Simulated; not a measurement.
# Ag2Hg4Ti2SnHfNi, a composed functional: a self-consistent calculation at fixed positions

Program: an electronic-structure code (development build), plane waves with its own PAW datasets. The cell is a stack of two films. It was generated, and needn't be a real material.

## Input

Lengths are in Å, energies in eV and positions fractional. Keys for the starting density, mixing and convergence are left out.

```yaml
crystal:
  lattice:
    - [4.191664, -0.001406, 0.003013]
    - [-0.001978, 5.88833, -0.000691]
    - [0.006016, -0.000981, 8.361884]
  atoms:
    - { symbol: Ag, position: [0.119866, 0.810436, 0.241056] }
    - { symbol: Ag, position: [0.116169, 0.315388, 0.560701] }
    - { symbol: Hg, position: [0.13014, 0.294754, 0.23796] }
    - { symbol: Hg, position: [0.126748, 0.801967, 0.576559] }
    - { symbol: Hg, position: [0.651184, 0.041525, 0.077972] }
    - { symbol: Hg, position: [0.618612, 0.558091, 0.407161] }
    - { symbol: Ti, position: [0.651041, 0.553697, 0.080263] }
    - { symbol: Ti, position: [0.620575, 0.070322, 0.39782] }
    - { symbol: Sn, position: [0.624227, 0.186867, 0.808498] }
    - { symbol: Hf, position: [0.608556, 0.695137, 0.785332] }
    - { symbol: Ni, position: [0.134188, 0.9239, 0.79343] }
kpoints:
  mp_grid: { grid: [4, 3, 2], shift: [0.0, 0.0, 0.0] }
magnetization:
  spin_polarized: false
scf:
  occupations: { method: gaussian, width: 0.2265 }
  lower_state_search: "off"
hamiltonian:
  pseudopotentials: { kind: paw }
  xc: { exchange: r2scan, correlation: pbe }
basis:
  ecutwfc: 500
```

## Result

- Free energy: -103126.7562 eV per cell, -9375.1597 eV per atom (its zero depends on the PAW datasets)
- Energy extrapolated to zero smearing: -103126.6252 eV per cell
- Valence electrons: 200
- k-points at the start of the run: 14
- Spin: not polarised

Electrons near each atom are the smooth valence density's integral over a sphere (radii in Å: Ag 1.40, Hg 1.40, Ti 1.40, Sn 1.40, Hf 1.40, Ni 1.38). The spheres may overlap, only waves up to 11 Å⁻¹ are summed, and the values aren't ionic charges.

| Atom | Electrons |
|---|---|
| Ag 1 | 18.25 |
| Ag 2 | 18.19 |
| Hg 3 | 18.86 |
| Hg 4 | 19.40 |
| Hg 5 | 18.96 |
| Hg 6 | 18.83 |
| Ti 7 | 10.79 |
| Ti 8 | 10.74 |
| Sn 9 | 12.57 |
| Hf 10 | 24.17 |
| Ni 11 | 18.87 |

Long-wave Fourier components of the smooth valence density, as its integral over the cell times exp(-iG·r), in electrons:

| h k l | d, Å | Re | Im |
|---|---|---|---|
| 0 0 1 | 8.362 | -14.3 | 0.22 |
| 0 1 0 | 5.888 | 12.0 | 19.1 |
| 0 1 -1 | 4.815 | 36.9 | -9.55 |
| 0 1 1 | 4.814 | -3.00 | 9.13 |
| 1 0 0 | 4.192 | -1.37 | 2.37 |
| 0 0 2 | 4.181 | -28.2 | -0.89 |
| 1 0 1 | 3.749 | -20.8 | 15.1 |
| 1 0 -1 | 3.745 | -16.9 | 30.1 |
| 1 -1 0 | 3.416 | 12.5 | -6.43 |
| 1 1 0 | 3.414 | 11.4 | -14.4 |
| 0 1 -2 | 3.409 | -4.25 | -13.1 |
| 0 1 2 | 3.409 | -16.3 | -19.6 |
| 1 -1 1 | 3.164 | 2.59 | 9.05 |
| 1 1 1 | 3.162 | 12.0 | 16.4 |

This state isn't known to be the ground state.
